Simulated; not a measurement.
# BeF6Mg, a composed functional: a self-consistent calculation at fixed positions

Program: an electronic-structure code (development build), plane waves with its own PAW datasets. The cell is a known structure type with other elements put in, then strained and with its atoms displaced. It was generated, and needn't be a real material.

## Input

Lengths are in Å, energies in eV and positions fractional. Keys for the starting density, mixing and convergence are left out.

```yaml
crystal:
  lattice:
    - [4.895906, -0.134756, 0.032799]
    - [-2.564655, 4.361535, -0.009461]
    - [0.106027, -2.855873, 4.157927]
  atoms:
    - { symbol: Be, position: [0.01162, 0.012284, 0.979356] }
    - { symbol: F, position: [0.209149, 0.840317, 0.728847] }
    - { symbol: F, position: [0.857326, 0.063669, 0.74447] }
    - { symbol: F, position: [0.648482, 0.490166, 0.745828] }
    - { symbol: F, position: [0.770671, 0.115674, 0.221031] }
    - { symbol: F, position: [0.10256, 0.891281, 0.221544] }
    - { symbol: F, position: [0.345683, 0.497221, 0.24494] }
    - { symbol: Mg, position: [0.488368, 0.000531, 0.5094] }
kpoints:
  mp_grid: { grid: [3, 3, 3], shift: [0, 0, 0] }
magnetization:
  spin_polarized: false
scf:
  occupations: { method: fermi_dirac }
hamiltonian:
  pseudopotentials: { kind: paw }
  xc: { preset: r2scan0, exx: 0.118 }
basis:
  ecutwfc: 500
```

## Result

The hybrid ran on the mesh above. Its free energy and density were then corrected to a 5×5×4 mesh, by adding the change that an r2SCAN run showed between the two meshes.

- Free energy: -6876.7706 eV per cell, -859.5963 eV per atom (its zero depends on the PAW datasets)
- Valence electrons: 54
- k-points at the start of the run: 14
- Spin: not polarised

Electrons near each atom are the smooth valence density's integral over a sphere (radii in Å: Be 1.31, F 0.96, Mg 1.40). The spheres may overlap, only waves up to 11 Å⁻¹ are summed, and the values aren't ionic charges.

| Atom | Electrons |
|---|---|
| Be 1 | 3.80 |
| F 2 | 6.71 |
| F 3 | 6.69 |
| F 4 | 6.66 |
| F 5 | 6.62 |
| F 6 | 6.60 |
| F 7 | 6.67 |
| Mg 8 | 10.49 |

Long-wave Fourier components of the smooth valence density, as its integral over the cell times exp(-iG·r), in electrons:

| h k l | d, Å | Re | Im |
|---|---|---|---|
| 0 0 1 | 4.162 | -5.94 | 0.78 |
| 1 -1 0 | 4.097 | -4.67 | -0.21 |
| 0 1 -1 | 4.052 | -3.44 | -1.05 |
| 1 0 0 | 3.956 | -3.17 | 0.46 |
| 1 -1 1 | 3.587 | 15.8 | 0.01 |
| 0 1 0 | 3.542 | 13.8 | 1.95 |
| 1 0 -1 | 3.436 | 14.7 | 1.97 |
| 1 -2 1 | 2.530 | -10.9 | 0.87 |
| 1 -1 -1 | 2.525 | 0.64 | 1.96 |
| 0 1 -2 | 2.519 | 1.60 | 2.20 |
| 1 0 1 | 2.511 | 2.18 | 0.39 |
| 2 -1 0 | 2.445 | -3.20 | 0.60 |
| 1 1 -1 | 2.412 | -2.67 | 0.75 |
| 1 -1 2 | 2.176 | -8.59 | 0.85 |

This state isn't known to be the ground state.
